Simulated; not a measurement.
# P2Cu2Hf2, PBE +U: a self-consistent calculation at fixed positions

Program: an electronic-structure code (development build), plane waves with its own PAW datasets. The cell is strained, with displaced atoms. It was generated, and needn't be a real material.

## Input

Lengths are in Å, energies in eV and positions fractional. Keys for the starting density, mixing and convergence are left out.

```yaml
crystal:
  lattice:
    - [5.533752, 2.994257, -0.112474]
    - [-1.999552, 3.262669, -0.013546]
    - [1.686895, 3.056795, 6.09021]
  atoms:
    - { symbol: P, position: [0.052011, 0.38872, 0.243336] }
    - { symbol: P, position: [0.553974, 0.870592, 0.233709] }
    - { symbol: Cu, position: [0.333909, 0.684395, 0.634133], spin: 1.0 }
    - { symbol: Cu, position: [0.849943, 0.199371, 0.640197], spin: 1.0 }
    - { symbol: Hf, position: [0.990535, 0.993088, 0.997916] }
    - { symbol: Hf, position: [0.488219, 0.499476, 0.007598] }
kpoints:
  mp_grid: { grid: [3, 5, 3], shift: [0.5, 0.5, 0.0] }
magnetization:
  spin_polarized: true
scf:
  occupations: { method: gaussian, width: 0.0342 }
  lower_state_search: "off"
hamiltonian:
  pseudopotentials: { kind: paw }
  xc: pbe
  hubbard:
    projectors: all-electron-ortho-atomic
    sites: [{ species: Cu, l: d, u_eff: 2.35 }]
total_charge: 2
basis:
  ecutwfc: 420
```

## Result

- Free energy: -46220.9986 eV per cell, -7703.4998 eV per atom (its zero depends on the PAW datasets)
- Energy extrapolated to zero smearing: -46220.9974 eV per cell
- Valence electrons: 98
- k-points at the start of the run: 23
- Spin: collinear, with every site's spin moment under 0.01 μB

Electrons near each atom are the smooth valence density's integral over a sphere (radii in Å: P 1.39, Cu 1.40, Hf 1.40). The spheres may overlap, only waves up to 11 Å⁻¹ are summed, and the values aren't ionic charges.

| Atom | Electrons |
|---|---|
| P 1 | 4.36 |
| P 2 | 4.44 |
| Cu 3 | 18.01 |
| Cu 4 | 18.03 |
| Hf 5 | 23.60 |
| Hf 6 | 23.68 |

Long-wave Fourier components of the smooth valence density, as its integral over the cell times exp(-iG·r), in electrons:

| h k l | d, Å | Re | Im |
|---|---|---|---|
| 0 0 1 | 6.150 | 23.7 | 17.9 |
| 1 0 0 | 5.675 | 1.51 | -1.25 |
| 1 0 1 | 5.515 | -0.54 | 3.49 |
| 0 1 0 | 3.658 | -1.61 | 0.48 |
| 0 1 1 | 3.640 | 2.10 | 1.29 |
| 1 0 -1 | 3.490 | -0.99 | -1.66 |
| 1 0 2 | 3.379 | -1.86 | 0.27 |
| 1 -1 0 | 3.345 | 16.9 | 30.2 |
| 1 1 1 | 3.189 | 19.7 | 32.2 |
| 2 0 1 | 3.140 | 20.3 | -25.6 |
| 0 0 2 | 3.075 | 26.9 | -31.2 |
| 1 -1 -1 | 2.953 | 59.7 | -1.16 |
| 1 -1 1 | 2.925 | 30.0 | -25.1 |
| 1 1 0 | 2.860 | 58.2 | -3.90 |

This state isn't known to be the ground state.
